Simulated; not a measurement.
# In2Te4K2, revPBE with spin-orbit coupling: a self-consistent calculation at fixed positions

Program: an electronic-structure code (development build), plane waves with its own PAW datasets. The cell is strained, with displaced atoms. It was generated, and needn't be a real material.

## Input

Lengths are in Å, energies in eV and positions fractional. Keys for the starting density, mixing and convergence are left out.

```yaml
crystal:
  lattice:
    - [-4.346887, 4.445194, 4.102171]
    - [4.046519, -4.028792, 3.2758]
    - [4.375066, 4.056971, -3.622097]
  atoms:
    - { symbol: In, position: [0.751307, 0.269357, 0.511] }
    - { symbol: In, position: [0.244801, 0.737075, 0.505312] }
    - { symbol: Te, position: [0.679334, 0.172536, 0.856187] }
    - { symbol: Te, position: [0.170047, 0.310967, 0.492409] }
    - { symbol: Te, position: [0.341127, 0.845294, 0.160685] }
    - { symbol: Te, position: [0.828534, 0.678281, 0.49811] }
    - { symbol: K, position: [0.242693, 0.240338, 0.998218] }
    - { symbol: K, position: [0.766485, 0.759069, 0.996896] }
kpoints:
  mp_grid: { grid: [3, 4, 3], shift: [0.5, 0.5, 0.5] }
magnetization:
  noncollinear: true
  spin_orbit: true
scf:
  occupations: { method: fermi_dirac }
hamiltonian:
  pseudopotentials: { kind: paw_fr }
  xc: revpbe
basis:
  ecutwfc: 420
```

## Result

- Free energy: -42253.7227 eV per cell, -5281.7153 eV per atom (its zero depends on the PAW datasets)
- Energy extrapolated to zero smearing: -42253.7223 eV per cell
- Valence electrons: 108
- k-points at the start of the run: 18
- Spin: spinor wavefunctions, with every site's spin moment under 0.01 μB

Electrons near each atom are the smooth valence density's integral over a sphere (radii in Å: In 1.40, Te 1.40, K 1.40). The spheres may overlap, only waves up to 11 Å⁻¹ are summed, and the values aren't ionic charges.

| Atom | Electrons |
|---|---|
| In 1 | 11.55 |
| In 2 | 11.48 |
| Te 3 | 14.17 |
| Te 4 | 14.21 |
| Te 5 | 14.18 |
| Te 6 | 14.25 |
| K 7 | 7.85 |
| K 8 | 7.85 |

Long-wave Fourier components of the smooth valence density, as the integral over the cell of the density times exp(-iG·r), in electrons:

| h k l | d, Å | Re | Im |
|---|---|---|---|
| 0 0 1 | 6.002 | -18.8 | -0.31 |
| 1 -1 0 | 5.921 | -17.7 | -1.41 |
| 1 0 0 | 5.876 | 1.32 | 0.88 |
| 1 0 -1 | 5.760 | 0.35 | 0.14 |
| 0 1 0 | 5.308 | 1.66 | -1.10 |
| 0 1 -1 | 5.252 | 3.15 | 0.13 |
| 1 -1 1 | 4.231 | 3.11 | 0.32 |
| 1 -1 -1 | 4.200 | 3.65 | 1.25 |
| 1 1 -1 | 3.662 | 15.1 | -1.56 |
| 2 -1 0 | 3.547 | 33.2 | -1.26 |
| 2 -1 -1 | 3.512 | -31.2 | 1.14 |
| 1 0 1 | 3.465 | -31.2 | 2.12 |
| 1 0 -2 | 3.394 | 30.5 | 0.27 |
| 0 1 1 | 3.329 | 30.9 | -1.85 |

This state isn't known to be the ground state.
